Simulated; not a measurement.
# SbLiPd2, PBE: a self-consistent calculation at fixed positions

Program: an electronic-structure code (development build), plane waves with its own PAW datasets. The cell is a known structure type with other elements put in, then strained and with its atoms displaced. It was generated, and needn't be a real material.

## Input

Lengths are in Å, energies in eV and positions fractional. Keys for the starting density, mixing and convergence are left out.

```yaml
crystal:
  lattice:
    - [-0.061709, 3.098085, 3.158581]
    - [3.114972, -0.045572, 3.142444]
    - [3.117993, 3.084969, -0.048593]
  atoms:
    - { symbol: Sb, position: [0.027706, 0.986229, 0.988097] }
    - { symbol: Li, position: [0.442228, 0.534735, 0.481561] }
    - { symbol: Pd, position: [0.277532, 0.29712, 0.203224] }
    - { symbol: Pd, position: [0.719293, 0.754996, 0.770221] }
kpoints:
  mp_grid: { grid: [5, 5, 5], shift: [0.5, 0.5, 0.5] }
magnetization:
  spin_polarized: false
scf:
  occupations: { method: fermi_dirac }
  lower_state_search: "off"
hamiltonian:
  pseudopotentials: { kind: paw }
  xc: pbe
basis:
  ecutwfc: 420
```

## Result

- Free energy: -20636.8908 eV per cell, -5159.2227 eV per atom (its zero depends on the PAW datasets)
- Energy extrapolated to zero smearing: -20636.8610 eV per cell
- Valence electrons: 54
- k-points at the start of the run: 63
- Spin: not polarised

Electrons near each atom are the smooth valence density's integral over a sphere (radii in Å: Sb 1.40, Li 1.40, Pd 1.40). The spheres may overlap, only waves up to 11 Å⁻¹ are summed, and the values aren't ionic charges.

| Atom | Electrons |
|---|---|
| Sb 1 | 13.33 |
| Li 2 | 3.09 |
| Pd 3 | 17.44 |
| Pd 4 | 17.42 |

Long-wave Fourier components of the smooth valence density, as the integral over the cell of the density times exp(-iG·r), in electrons:

| h k l | d, Å | Re | Im |
|---|---|---|---|
| 1 0 0 | 3.666 | 3.25 | -2.57 |
| 0 0 1 | 3.646 | 13.7 | 0.98 |
| 0 1 0 | 3.642 | 4.63 | 1.91 |
| 1 1 1 | 3.572 | 10.8 | -0.87 |
| 1 1 0 | 3.174 | -11.7 | 3.04 |
| 0 1 1 | 3.146 | -13.1 | 3.25 |
| 1 0 1 | 3.114 | -13.1 | -2.27 |
| 1 0 -1 | 2.258 | 24.2 | -2.44 |
| 0 1 -1 | 2.235 | 23.9 | -4.43 |
| 1 -1 0 | 2.234 | 24.7 | 2.17 |
| 1 2 1 | 2.212 | 24.2 | -3.30 |
| 2 1 1 | 2.211 | 24.0 | -1.28 |
| 1 1 2 | 2.193 | 24.7 | 1.19 |
| 1 1 -1 | 1.922 | -2.78 | 0.71 |

This state isn't known to be the ground state.
